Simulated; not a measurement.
# NiFe, PBE: a self-consistent calculation at fixed positions

Program: an electronic-structure code (development build), plane waves with its own PAW datasets. The cell is a known structure type with other elements put in, at an estimated volume. It was generated, and needn't be a real material.

## Input

Lengths are in Å, energies in eV and positions fractional. Keys for the starting density, mixing and convergence are left out.

```yaml
crystal:
  lattice:
    - [3.55839199, 1.77919599, 1.77919599]
    - [1.77919599, 3.55839199, 1.77919599]
    - [1.77919599, 1.77919599, 3.55839199]
  atoms:
    - { symbol: Ni, position: [0.0, 0.0, 0.0], spin: 1.78, spin_axis: [0.0, 0.0, 1.0] }
    - { symbol: Fe, position: [0.5, 0.5, 0.5], spin: 3.57, spin_axis: [0.86603, 0.0, -0.5] }
kpoints:
  mp_grid: { grid: [8, 8, 8], shift: [0.0, 0.0, 0.0] }
magnetization:
  noncollinear: true
  spin_orbit: false
scf:
  occupations: { method: gaussian, width: 0.0427 }
hamiltonian:
  pseudopotentials: { kind: paw }
  xc: pbe
basis:
  ecutwfc: 420
```

## Result

The moments were held by a constraint that the input above leaves out: spin_locking {"lock_directions": true}.

- Free energy: -10320.0353 eV per cell, -5160.0176 eV per atom (its zero depends on the PAW datasets)
- Energy extrapolated to zero smearing: -10320.0331 eV per cell
- Valence electrons: 34
- k-points at the start of the run: 65
- Spin: spinor wavefunctions
- Total spin moment of the cell: about (2.3, 0.0, -1.3) μB

Electrons near each atom are the smooth valence density's integral over a sphere (radii in Å: Ni 1.38, Fe 1.40). The spheres may overlap, only waves up to 11 Å⁻¹ are summed, and the values aren't ionic charges. The spin moments are the program's own, under a smooth weight round each atom that overlaps its neighbours', so an atom can show some of a neighbour's spin and they needn't add up to the total.

| Atom | Electrons | Spin moment (x, y, z), μB |
|---|---|---|
| Ni 1 | 17.99 | 0.04, 0.00, -0.03 |
| Fe 2 | 15.93 | 2.24, 0.00, -1.29 |

Long-wave Fourier components of the smooth valence density, as its integral over the cell times exp(-iG·r), in electrons:

| h k l | d, Å | Re | Im |
|---|---|---|---|
| 1 1 1 | 4.109 | 2.15 | 0.00 |
| 0 0 1 | 2.146 | 2.14 | 0.00 |
| 1 0 0 | 2.146 | 2.14 | 0.00 |
| 0 1 0 | 2.146 | 2.14 | 0.00 |
| 0 1 1 | 2.054 | 19.2 | 0.00 |
| 1 0 1 | 2.054 | 19.2 | 0.00 |
| 1 1 0 | 2.054 | 19.2 | 0.00 |
| 2 2 2 | 2.054 | 19.3 | 0.00 |
| 1 1 2 | 1.779 | 16.8 | 0.00 |
| 2 1 1 | 1.779 | 16.8 | 0.00 |
| 1 2 1 | 1.779 | 16.8 | 0.00 |
| 1 2 2 | 1.633 | 1.91 | 0.00 |
| 2 1 2 | 1.633 | 1.91 | 0.00 |
| 2 2 1 | 1.633 | 1.91 | 0.00 |
